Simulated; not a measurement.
# O2La2F2, HSE06: a self-consistent calculation at fixed positions

Program: an electronic-structure code (development build), plane waves with its own PAW datasets. The cell is a known structure type with other elements put in, at an estimated volume. It was generated, and needn't be a real material.

## Input

Lengths are in Å, energies in eV and positions fractional. Keys for the starting density, mixing and convergence are left out.

```yaml
crystal:
  lattice:
    - [2.029185, 3.514643, 0.0]
    - [-2.029185, 3.514643, 0.0]
    - [0.0, -2.343095, 6.722002]
  atoms:
    - { symbol: O, position: [0.1218, 0.1218, 0.3654] }
    - { symbol: O, position: [0.8782, 0.8782, 0.6346] }
    - { symbol: La, position: [0.2424, 0.2424, 0.7272] }
    - { symbol: La, position: [0.7576, 0.7576, 0.2728] }
    - { symbol: F, position: [0.3701, 0.3701, 0.1103] }
    - { symbol: F, position: [0.6299, 0.6299, 0.8897] }
kpoints:
  mp_grid: { grid: [3, 3, 2], shift: [0, 0, 0] }
magnetization:
  spin_polarized: false
scf:
  occupations: { method: fermi_dirac, width: 0.0141 }
hamiltonian:
  pseudopotentials: { kind: paw }
  xc: hse06
basis:
  ecutwfc: 420
```

## Result

The hybrid ran on the mesh above. Its free energy and density were then corrected to a 5×5×3 mesh, by adding the change that a PBE run showed between the two meshes.

- Free energy: -15272.8851 eV per cell, -2545.4808 eV per atom (its zero depends on the PAW datasets)
- Valence electrons: 48
- k-points at the start of the run: 8
- Spin: not polarised

Electrons near each atom are the smooth valence density's integral over a sphere (radii in Å: O 0.95, La 1.40, F 0.96). The spheres may overlap, only waves up to 11 Å⁻¹ are summed, and the values aren't ionic charges.

| Atom | Electrons |
|---|---|
| O 1 | 5.73 |
| O 2 | 5.73 |
| La 3 | 8.16 |
| La 4 | 8.16 |
| F 5 | 6.77 |
| F 6 | 6.77 |

Long-wave Fourier components of the smooth valence density, as its integral over the cell times exp(-iG·r), in electrons:

| h k l | d, Å | Re | Im |
|---|---|---|---|
| 0 0 1 | 6.722 | 0.16 | 0.00 |
| 0 1 0 | 3.462 | -0.34 | 0.00 |
| 1 1 -1 | 3.462 | -0.34 | 0.00 |
| 1 0 0 | 3.462 | -0.34 | 0.00 |
| 0 0 2 | 3.361 | -8.30 | 0.00 |
| 0 1 -1 | 3.319 | -9.77 | 0.00 |
| 1 0 -1 | 3.319 | -9.77 | 0.00 |
| 1 1 0 | 3.319 | -9.77 | 0.00 |
| 0 1 1 | 2.883 | -12.4 | 0.00 |
| 1 0 1 | 2.883 | -12.4 | 0.00 |
| 1 1 -2 | 2.883 | -12.4 | 0.00 |
| 0 1 -2 | 2.650 | 1.08 | 0.00 |
| 1 0 -2 | 2.650 | 1.08 | 0.00 |
| 1 1 1 | 2.650 | 1.08 | 0.00 |

This state isn't known to be the ground state.
